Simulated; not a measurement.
# Rh2Sn4, PBE: a self-consistent calculation at fixed positions

Program: an electronic-structure code (development build), plane waves with its own PAW datasets. The cell is disordered. It was generated, and needn't be a real material.

## Input

Lengths are in Å, energies in eV and positions fractional. Keys for the starting density, mixing and convergence are left out.

```yaml
crystal:
  lattice:
    - [3.220588, 0.260844, -3.558129]
    - [0.2601, 5.228478, 0.484953]
    - [4.792157, 0.363064, 1.661496]
  atoms:
    - { symbol: Rh, position: [0.60015, 0.298331, 0.157842] }
    - { symbol: Rh, position: [0.776871, 0.509305, 0.588069] }
    - { symbol: Sn, position: [0.025454, 0.098032, 0.332407] }
    - { symbol: Sn, position: [0.350628, 0.707918, 0.408433] }
    - { symbol: Sn, position: [0.197461, 0.551419, 0.978111] }
    - { symbol: Sn, position: [0.800415, 0.883887, 0.89387] }
kpoints:
  mp_grid: { grid: [4, 4, 4], shift: [0.5, 0.0, 0.0] }
magnetization:
  spin_polarized: false
scf:
  occupations: { method: fermi_dirac }
  lower_state_search: "off"
hamiltonian:
  pseudopotentials: { kind: paw }
  xc: pbe
basis:
  ecutwfc: 420
```

## Result

- Free energy: -36899.9705 eV per cell, -6149.9951 eV per atom (its zero depends on the PAW datasets)
- Energy extrapolated to zero smearing: -36899.9133 eV per cell
- Valence electrons: 90
- k-points at the start of the run: 32
- Spin: not polarised

Electrons near each atom are the smooth valence density's integral over a sphere (radii in Å: Rh 1.40, Sn 1.40). The spheres may overlap, only waves up to 11 Å⁻¹ are summed, and the values aren't ionic charges.

| Atom | Electrons |
|---|---|
| Rh 1 | 16.40 |
| Rh 2 | 16.38 |
| Sn 3 | 12.57 |
| Sn 4 | 12.64 |
| Sn 5 | 12.58 |
| Sn 6 | 12.52 |

Long-wave Fourier components of the smooth valence density, as the integral over the cell of the density times exp(-iG·r), in electrons:

| h k l | d, Å | Re | Im |
|---|---|---|---|
| 0 1 0 | 5.195 | -14.8 | 2.55 |
| 0 0 1 | 4.620 | 0.51 | -11.4 |
| 1 0 0 | 4.415 | 2.14 | 11.3 |
| 1 0 1 | 4.102 | -12.7 | 5.98 |
| 0 1 1 | 3.748 | -11.1 | -9.89 |
| 1 -1 0 | 3.438 | -0.30 | -0.37 |
| 1 1 1 | 3.380 | -7.20 | 13.1 |
| 1 1 0 | 3.294 | 17.5 | 3.18 |
| 0 1 -1 | 3.217 | 16.3 | 1.37 |
| 1 -1 1 | 3.080 | 0.66 | 8.54 |
| 1 0 -1 | 2.703 | 6.45 | -6.13 |
| 0 2 0 | 2.597 | 4.22 | -3.33 |
| 1 -1 -1 | 2.520 | 0.07 | 3.08 |
| 1 0 2 | 2.490 | 15.3 | 5.61 |

This state isn't known to be the ground state.
